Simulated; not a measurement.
# Li9Al4, PBE: a self-consistent calculation at fixed positions

Program: an electronic-structure code (development build), plane waves with its own PAW datasets. The cell is strained, with displaced atoms. It was generated, and needn't be a real material.

## Input

Lengths are in Å, energies in eV and positions fractional. Keys for the starting density, mixing and convergence are left out.

```yaml
crystal:
  lattice:
    - [-0.054826, 4.595284, -0.026583]
    - [-7.879523, -2.231569, 5.189011]
    - [1.653749, -0.050646, 5.192015]
  atoms:
    - { symbol: Li, position: [0.78618, 0.534937, 0.828415] }
    - { symbol: Li, position: [0.2403, 0.473264, 0.132664] }
    - { symbol: Al, position: [0.859158, 0.702661, 0.228804] }
    - { symbol: Al, position: [0.152388, 0.292498, 0.805964] }
    - { symbol: Li, position: [0.944963, 0.838097, 0.630354] }
    - { symbol: Li, position: [0.077615, 0.170293, 0.362933] }
    - { symbol: Li, position: [0.514203, 0.076191, 0.654192] }
    - { symbol: Li, position: [0.466098, 0.917971, 0.294174] }
    - { symbol: Al, position: [0.643464, 0.230201, 0.065528] }
    - { symbol: Al, position: [0.391478, 0.764331, 0.943636] }
    - { symbol: Li, position: [0.711421, 0.383461, 0.479126] }
    - { symbol: Li, position: [0.329524, 0.616001, 0.519016] }
    - { symbol: Li, position: [0.020152, 0.007698, 0.981515] }
kpoints:
  mp_grid: { grid: [4, 2, 4], shift: [0.0, 0.0, 0.0] }
magnetization:
  spin_polarized: false
scf:
  occupations: { method: methfessel_paxton, width: 0.02 }
  lower_state_search: "off"
hamiltonian:
  pseudopotentials: { kind: paw }
  xc: pbe
basis:
  ecutwfc: 420
```

## Result

- Free energy: -3993.7670 eV per cell, -307.2128 eV per atom (its zero depends on the PAW datasets)
- Energy extrapolated to zero smearing: -3993.7670 eV per cell
- Valence electrons: 39
- k-points at the start of the run: 20
- Spin: not polarised

Electrons near each atom are the smooth valence density's integral over a sphere (radii in Å: Li 1.40, Al 1.40). The spheres may overlap, only waves up to 11 Å⁻¹ are summed, and the values aren't ionic charges.

| Atom | Electrons |
|---|---|
| Li 1 | 2.61 |
| Li 2 | 2.64 |
| Al 3 | 1.93 |
| Al 4 | 1.96 |
| Li 5 | 2.64 |
| Li 6 | 2.68 |
| Li 7 | 2.60 |
| Li 8 | 2.63 |
| Al 9 | 1.95 |
| Al 10 | 1.93 |
| Li 11 | 2.63 |
| Li 12 | 2.67 |
| Li 13 | 2.66 |

Long-wave Fourier components of the smooth valence density, as its integral over the cell times exp(-iG·r), in electrons:

| h k l | d, Å | Re | Im |
|---|---|---|---|
| 0 0 1 | 5.249 | -0.71 | 0.00 |
| 0 1 1 | 5.189 | -0.22 | -0.37 |
| 0 2 0 | 4.552 | 1.71 | -0.44 |
| 1 0 0 | 4.475 | 0.67 | -0.55 |
| 1 -1 0 | 4.434 | -0.26 | -0.10 |
| 0 1 -1 | 4.097 | 0.60 | 0.08 |
| 0 2 1 | 4.012 | 2.60 | 0.95 |
| 1 1 0 | 3.698 | 0.89 | -1.09 |
| 1 -2 0 | 3.629 | 0.69 | -0.59 |
| 1 -1 -1 | 3.543 | -2.05 | 0.33 |
| 1 0 1 | 3.481 | -0.56 | -0.07 |
| 1 0 -1 | 3.334 | 4.90 | -1.40 |
| 1 -2 -1 | 3.271 | -1.98 | 0.02 |
| 1 1 1 | 3.253 | -1.95 | 0.20 |

This state isn't known to be the ground state.
